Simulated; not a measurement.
# LaCu5, r2SCAN: a self-consistent calculation at fixed positions

Program: an electronic-structure code (development build), plane waves with its own PAW datasets. The cell is a known structure type with other elements put in, then strained and with its atoms displaced. It was generated, and needn't be a real material.

## Input

Lengths are in Å, energies in eV and positions fractional. Keys for the starting density, mixing and convergence are left out.

```yaml
crystal:
  lattice:
    - [2.552317, 4.348947, -0.115459]
    - [-2.35961, 4.237688, -0.197982]
    - [0.066666, -0.146192, 4.21617]
  atoms:
    - { symbol: La, position: [0.999664, 0.000877, 0.002188] }
    - { symbol: Cu, position: [0.332123, 0.338624, 0.006105] }
    - { symbol: Cu, position: [0.676064, 0.662856, 0.997949] }
    - { symbol: Cu, position: [0.488198, 0.498997, 0.497603] }
    - { symbol: Cu, position: [0.494853, 0.998367, 0.493887] }
    - { symbol: Cu, position: [0.999228, 0.508493, 0.506981] }
kpoints:
  mp_grid: { grid: [4, 4, 4], shift: [0.0, 0.0, 0.5] }
magnetization:
  spin_polarized: false
scf:
  occupations: { method: fermi_dirac }
  lower_state_search: "off"
hamiltonian:
  pseudopotentials: { kind: paw }
  xc: r2scan
basis:
  ecutwfc: 500
```

## Result

- Free energy: -39421.3638 eV per cell, -6570.2273 eV per atom (its zero depends on the PAW datasets)
- Energy extrapolated to zero smearing: -39421.2970 eV per cell
- Valence electrons: 106
- k-points at the start of the run: 32
- Spin: not polarised

Electrons near each atom are the smooth valence density's integral over a sphere (radii in Å: La 1.40, Cu 1.40). The spheres may overlap, only waves up to 11 Å⁻¹ are summed, and the values aren't ionic charges.

| Atom | Electrons |
|---|---|
| La 1 | 8.30 |
| Cu 2 | 18.85 |
| Cu 3 | 18.84 |
| Cu 4 | 18.84 |
| Cu 5 | 18.85 |
| Cu 6 | 18.86 |

Long-wave Fourier components of the smooth valence density, as its integral over the cell times exp(-iG·r), in electrons:

| h k l | d, Å | Re | Im |
|---|---|---|---|
| 1 0 0 | 4.346 | -25.7 | -1.27 |
| 1 1 0 | 4.282 | -26.9 | 1.92 |
| 0 0 1 | 4.206 | -10.1 | -0.67 |
| 0 1 0 | 4.173 | -27.5 | 1.00 |
| 1 1 -1 | 3.115 | 3.50 | -0.66 |
| 0 1 -1 | 3.064 | 4.04 | 0.06 |
| 1 0 -1 | 3.031 | 5.59 | 0.30 |
| 1 0 1 | 3.014 | 4.17 | 3.43 |
| 1 1 1 | 2.898 | 4.29 | -1.01 |
| 0 1 1 | 2.871 | 2.34 | -1.59 |
| 2 1 0 | 2.519 | 16.2 | -1.97 |
| 1 -1 0 | 2.453 | 15.7 | -0.70 |
| 1 2 0 | 2.419 | 15.5 | -4.07 |
| 2 1 -1 | 2.206 | 38.4 | 0.22 |

This state isn't known to be the ground state.
